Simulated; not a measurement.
# Si6Rh3Lu2, a composed functional: a self-consistent calculation at fixed positions

Program: an electronic-structure code (development build), plane waves with its own PAW datasets. The cell is a known structure type with other elements put in, then strained and with its atoms displaced. It was generated, and needn't be a real material.

## Input

Lengths are in Å, energies in eV and positions fractional. Keys for the starting density, mixing and convergence are left out.

```yaml
crystal:
  lattice:
    - [4.330949, 4.977049, 0.003543]
    - [4.542342, -5.164056, 0.161]
    - [-0.074163, 0.062782, -3.898848]
  atoms:
    - { symbol: Si, position: [0.400423, 0.065346, 0.484895] }
    - { symbol: Si, position: [0.617197, 0.915204, 0.543269] }
    - { symbol: Si, position: [0.084403, 0.389327, 0.493422] }
    - { symbol: Si, position: [0.919624, 0.618445, 0.503382] }
    - { symbol: Rh, position: [0.004782, 0.991672, 0.530095] }
    - { symbol: Si, position: [0.380248, 0.378707, 0.530938] }
    - { symbol: Si, position: [0.632157, 0.628304, 0.5318] }
    - { symbol: Rh, position: [0.216697, 0.214873, 0.005289] }
    - { symbol: Rh, position: [0.785886, 0.779642, 0.012543] }
    - { symbol: Lu, position: [0.274006, 0.707982, 0.985609] }
    - { symbol: Lu, position: [0.722822, 0.287193, 0.01792] }
kpoints:
  mp_grid: { grid: [3, 3, 5], shift: [0.0, 0.5, 0.0] }
magnetization:
  spin_polarized: false
scf:
  occupations: { method: fermi_dirac }
  lower_state_search: "off"
hamiltonian:
  pseudopotentials: { kind: paw }
  xc: { exchange: { rpw86: 0.17, pbe: 0.83 }, correlation: pbe }
basis:
  ecutwfc: 420
```

## Result

- Free energy: -52545.9233 eV per cell, -4776.9021 eV per atom (its zero depends on the PAW datasets)
- Energy extrapolated to zero smearing: -52545.8401 eV per cell
- Valence electrons: 125
- k-points at the start of the run: 23
- Spin: not polarised

Electrons near each atom are the smooth valence density's integral over a sphere (radii in Å: Si 1.40, Rh 1.40, Lu 1.40). The spheres may overlap, only waves up to 11 Å⁻¹ are summed, and the values aren't ionic charges.

| Atom | Electrons |
|---|---|
| Si 1 | 4.17 |
| Si 2 | 4.46 |
| Si 3 | 4.29 |
| Si 4 | 4.45 |
| Rh 5 | 16.32 |
| Si 6 | 4.42 |
| Si 7 | 4.77 |
| Rh 8 | 16.56 |
| Rh 9 | 16.70 |
| Lu 10 | 22.80 |
| Lu 11 | 22.77 |

Long-wave Fourier components of the smooth valence density, as its integral over the cell times exp(-iG·r), in electrons:

| h k l | d, Å | Re | Im |
|---|---|---|---|
| 0 1 0 | 6.810 | 6.88 | 1.32 |
| 1 0 0 | 6.539 | 11.0 | -0.22 |
| 1 -1 0 | 5.065 | 5.16 | -1.56 |
| 1 1 0 | 4.431 | 20.6 | 1.25 |
| 0 0 1 | 3.896 | 40.4 | 1.63 |
| 0 1 -1 | 3.454 | -10.5 | -2.78 |
| 0 2 0 | 3.405 | -39.9 | -0.28 |
| 1 0 -1 | 3.357 | -14.3 | -1.38 |
| 1 0 1 | 3.336 | -6.61 | 1.37 |
| 0 1 1 | 3.313 | -17.4 | 0.88 |
| 2 0 0 | 3.269 | -41.4 | -1.17 |
| 1 -2 0 | 3.200 | 34.3 | -2.22 |
| 1 -1 1 | 3.134 | -22.9 | 2.13 |
| 2 -1 0 | 3.113 | 33.0 | -1.11 |

This state isn't known to be the ground state.
